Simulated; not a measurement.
# BaPtSi3, a composed functional: a self-consistent calculation at fixed positions

Program: an electronic-structure code (development build), plane waves with its own PAW datasets. The cell is a known structure type with other elements put in, then strained and with its atoms displaced. It was generated, and needn't be a real material.

## Input

Lengths are in Å, energies in eV and positions fractional. Keys for the starting density, mixing and convergence are left out.

```yaml
crystal:
  lattice:
    - [-0.049939, 4.435875, -0.040624]
    - [4.446468, -0.049939, 0.021433]
    - [2.174232, 2.238519, -5.128486]
  atoms:
    - { symbol: Ba, position: [0.993045, 0.009117, 0.991208] }
    - { symbol: Pt, position: [0.646589, 0.645703, 0.706644] }
    - { symbol: Si, position: [0.41332, 0.415471, 0.192535] }
    - { symbol: Si, position: [0.748942, 0.265323, 0.498584] }
    - { symbol: Si, position: [0.24211, 0.749733, 0.493589] }
kpoints:
  mp_grid: { grid: [3, 3, 2], shift: [0, 0, 0] }
magnetization:
  spin_polarized: false
scf:
  occupations: { method: fermi_dirac }
hamiltonian:
  pseudopotentials: { kind: paw }
  xc:
    exchange: pbe
    correlation: pbe
    exx: { coeff: 0.474, omega: 0.222 }
basis:
  ecutwfc: 420
```

## Result

The hybrid ran on the mesh above. Its free energy and density were then corrected to a 5×5×4 mesh, by adding the change that a PBE run showed between the two meshes.

- Free energy: -20399.3011 eV per cell, -4079.8602 eV per atom (its zero depends on the PAW datasets)
- Valence electrons: 40
- k-points at the start of the run: 10
- Spin: not polarised

Electrons near each atom are the smooth valence density's integral over a sphere (radii in Å: Ba 1.40, Pt 1.40, Si 1.40). The spheres may overlap, only waves up to 11 Å⁻¹ are summed, and the values aren't ionic charges.

| Atom | Electrons |
|---|---|
| Ba 1 | 7.44 |
| Pt 2 | 17.31 |
| Si 3 | 3.26 |
| Si 4 | 3.32 |
| Si 5 | 3.31 |

Long-wave Fourier components of the smooth valence density, as its integral over the cell times exp(-iG·r), in electrons:

| h k l | d, Å | Re | Im |
|---|---|---|---|
| 0 0 1 | 5.118 | -1.61 | 12.3 |
| 1 0 1 | 4.096 | -4.63 | -9.14 |
| 0 1 0 | 4.091 | -4.89 | 9.52 |
| 0 1 1 | 4.064 | -4.12 | -9.67 |
| 1 0 0 | 4.043 | -4.52 | 10.0 |
| 1 -1 0 | 3.175 | 13.9 | 0.14 |
| 1 1 1 | 3.105 | 13.6 | 0.05 |
| 1 0 2 | 2.728 | 12.3 | -2.48 |
| 1 -1 1 | 2.722 | 1.84 | 9.39 |
| 0 1 -1 | 2.719 | 12.1 | 2.61 |
| 0 1 2 | 2.695 | 11.9 | -2.68 |
| 1 0 -1 | 2.681 | 11.8 | 2.81 |
| 1 -1 -1 | 2.675 | 1.49 | -8.45 |
| 1 1 2 | 2.662 | 1.38 | 8.86 |

This state isn't known to be the ground state.
